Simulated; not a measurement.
# Ni6P2Se8, PBE +U: a self-consistent calculation at fixed positions

Program: an electronic-structure code (development build), plane waves with its own PAW datasets. The cell is a known structure type with other elements put in, at an estimated volume. It was generated, and needn't be a real material.

## Input

Lengths are in Å, energies in eV and positions fractional. Keys for the starting density, mixing and convergence are left out.

```yaml
crystal:
  lattice:
    - [7.622486, 0.0, 0.0]
    - [0.0, 6.596516, 0.0]
    - [0.0, 0.0, 6.319226]
  atoms:
    - { symbol: Ni, position: [0.0, 0.167, 0.5] }
    - { symbol: Ni, position: [0.5, 0.833, 0.0] }
    - { symbol: Ni, position: [0.249, 0.331, 0.0] }
    - { symbol: Ni, position: [0.251, 0.669, 0.5] }
    - { symbol: Ni, position: [0.751, 0.331, 0.0] }
    - { symbol: Ni, position: [0.749, 0.669, 0.5] }
    - { symbol: P, position: [0.0, 0.834, 0.0] }
    - { symbol: P, position: [0.5, 0.166, 0.5] }
    - { symbol: Se, position: [0.0, 0.832, 0.374] }
    - { symbol: Se, position: [0.5, 0.168, 0.874] }
    - { symbol: Se, position: [0.0, 0.167, 0.874] }
    - { symbol: Se, position: [0.5, 0.833, 0.374] }
    - { symbol: Se, position: [0.249, 0.332, 0.376] }
    - { symbol: Se, position: [0.251, 0.668, 0.876] }
    - { symbol: Se, position: [0.751, 0.332, 0.376] }
    - { symbol: Se, position: [0.749, 0.668, 0.876] }
kpoints:
  mp_grid: { grid: [3, 3, 3], shift: [0.0, 0.5, 0.5] }
magnetization:
  spin_polarized: false
scf:
  occupations: { method: gaussian, width: 0.1424 }
  lower_state_search: "off"
hamiltonian:
  pseudopotentials: { kind: paw }
  xc: pbe
  hubbard:
    projectors: all-electron-ortho-atomic
    sites: [{ species: Ni, l: d, u_eff: 3.73 }]
basis:
  ecutwfc: 420
```

## Result

- Free energy: -80293.4337 eV per cell, -5018.3396 eV per atom (its zero depends on the PAW datasets)
- Energy extrapolated to zero smearing: -80293.3761 eV per cell
- Valence electrons: 246
- k-points at the start of the run: 8
- Spin: not polarised

Electrons near each atom are the smooth valence density's integral over a sphere (radii in Å: Ni 1.38, P 1.39, Se 1.40). The spheres may overlap, only waves up to 11 Å⁻¹ are summed, and the values aren't ionic charges.

| Atom | Electrons |
|---|---|
| Ni 1 | 17.80 |
| Ni 2 | 17.80 |
| Ni 3 | 17.78 |
| Ni 4 | 17.78 |
| Ni 5 | 17.78 |
| Ni 6 | 17.78 |
| P 7 | 4.59 |
| P 8 | 4.59 |
| Se 9 | 15.13 |
| Se 10 | 15.13 |
| Se 11 | 15.14 |
| Se 12 | 15.14 |
| Se 13 | 15.14 |
| Se 14 | 15.14 |
| Se 15 | 15.14 |
| Se 16 | 15.14 |

Eigenvalues of the Hubbard occupation matrices (for one spin):

- Ni 1 3d: 0.83 0.89 0.89 0.94 0.96
- Ni 2 3d: 0.83 0.89 0.89 0.94 0.96
- Ni 3 3d: 0.84 0.88 0.89 0.94 0.96
- Ni 4 3d: 0.84 0.88 0.89 0.94 0.96
- Ni 5 3d: 0.84 0.88 0.89 0.94 0.96
- Ni 6 3d: 0.84 0.88 0.89 0.94 0.96

Long-wave Fourier components of the smooth valence density, as its integral over the cell times exp(-iG·r), in electrons:

| h k l | d, Å | Re | Im |
|---|---|---|---|
| 0 1 0 | 6.596 | -11.9 | 0.00 |
| 1 1 0 | 4.988 | 0.00 | -22.9 |
| 1 -1 0 | 4.988 | 0.00 | 22.9 |
| 1 0 1 | 4.865 | -25.5 | -0.24 |
| 1 0 -1 | 4.865 | -25.5 | 0.24 |
| 0 1 1 | 4.563 | 0.36 | -22.0 |
| 0 1 -1 | 4.563 | -0.36 | -22.0 |
| 1 1 1 | 3.915 | -12.5 | 0.15 |
| 1 1 -1 | 3.915 | -12.5 | -0.15 |
| 1 -1 1 | 3.915 | -12.5 | 0.15 |
| 1 -1 -1 | 3.915 | -12.5 | -0.15 |
| 2 0 0 | 3.811 | -25.3 | 0.00 |
| 2 1 0 | 3.300 | 89.3 | 0.00 |
| 2 -1 0 | 3.300 | 89.3 | 0.00 |

This state isn't known to be the ground state.
